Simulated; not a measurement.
# Pr2Ir4, PBE: a self-consistent calculation at fixed positions

Program: an electronic-structure code (development build), plane waves with its own PAW datasets. The cell is strained, with displaced atoms. It was generated, and needn't be a real material.

## Input

Lengths are in Å, energies in eV and positions fractional. Keys for the starting density, mixing and convergence are left out.

```yaml
crystal:
  lattice:
    - [-0.011352, 3.769373, 3.942784]
    - [3.651673, 0.170782, 3.76065]
    - [3.781315, 3.716882, 0.04114]
  atoms:
    - { symbol: Pr, position: [0.978269, 0.007984, 0.013414] }
    - { symbol: Pr, position: [0.244367, 0.265593, 0.238915] }
    - { symbol: Ir, position: [0.626686, 0.611337, 0.637041] }
    - { symbol: Ir, position: [0.122219, 0.61772, 0.640116] }
    - { symbol: Ir, position: [0.630452, 0.631603, 0.103008] }
    - { symbol: Ir, position: [0.643749, 0.116029, 0.621349] }
kpoints:
  mp_grid: { grid: [4, 4, 4], shift: [0.0, 0.0, 0.0] }
magnetization:
  spin_polarized: false
scf:
  occupations: { method: fermi_dirac }
  lower_state_search: "off"
hamiltonian:
  pseudopotentials: { kind: paw }
  xc: pbe
basis:
  ecutwfc: 420
```

## Result

- Free energy: -61613.5587 eV per cell, -10268.9264 eV per atom (its zero depends on the PAW datasets)
- Energy extrapolated to zero smearing: -61613.2547 eV per cell
- Valence electrons: 94
- k-points at the start of the run: 36
- Spin: not polarised

Electrons near each atom are the smooth valence density's integral over a sphere (radii in Å: Pr 1.40, Ir 1.40). The spheres may overlap, only waves up to 11 Å⁻¹ are summed, and the values aren't ionic charges.

| Atom | Electrons |
|---|---|
| Pr 1 | 10.68 |
| Pr 2 | 10.64 |
| Ir 3 | 16.26 |
| Ir 4 | 16.25 |
| Ir 5 | 16.31 |
| Ir 6 | 16.36 |

Long-wave Fourier components of the smooth valence density, as the integral over the cell of the density times exp(-iG·r), in electrons:

| h k l | d, Å | Re | Im |
|---|---|---|---|
| 1 0 0 | 4.401 | -8.04 | 12.8 |
| 1 1 1 | 4.390 | -10.1 | -9.89 |
| 0 0 1 | 4.324 | -6.79 | 11.9 |
| 0 1 0 | 4.127 | -10.9 | 9.12 |
| 1 1 0 | 3.824 | -0.03 | 1.16 |
| 0 1 1 | 3.719 | -2.62 | -0.85 |
| 1 0 1 | 3.651 | -2.40 | -0.39 |
| 2 1 1 | 2.724 | 9.27 | -0.03 |
| 1 0 -1 | 2.719 | 9.36 | 0.75 |
| 1 1 2 | 2.650 | 9.08 | -2.34 |
| 1 2 1 | 2.616 | 8.74 | -1.23 |
| 0 1 -1 | 2.564 | 8.28 | 3.16 |
| 1 -1 0 | 2.562 | 8.37 | 2.34 |
| 2 1 0 | 2.348 | 13.0 | 16.0 |

This state isn't known to be the ground state. Spin polarisation was switched off, and a magnetic state may lie much lower.
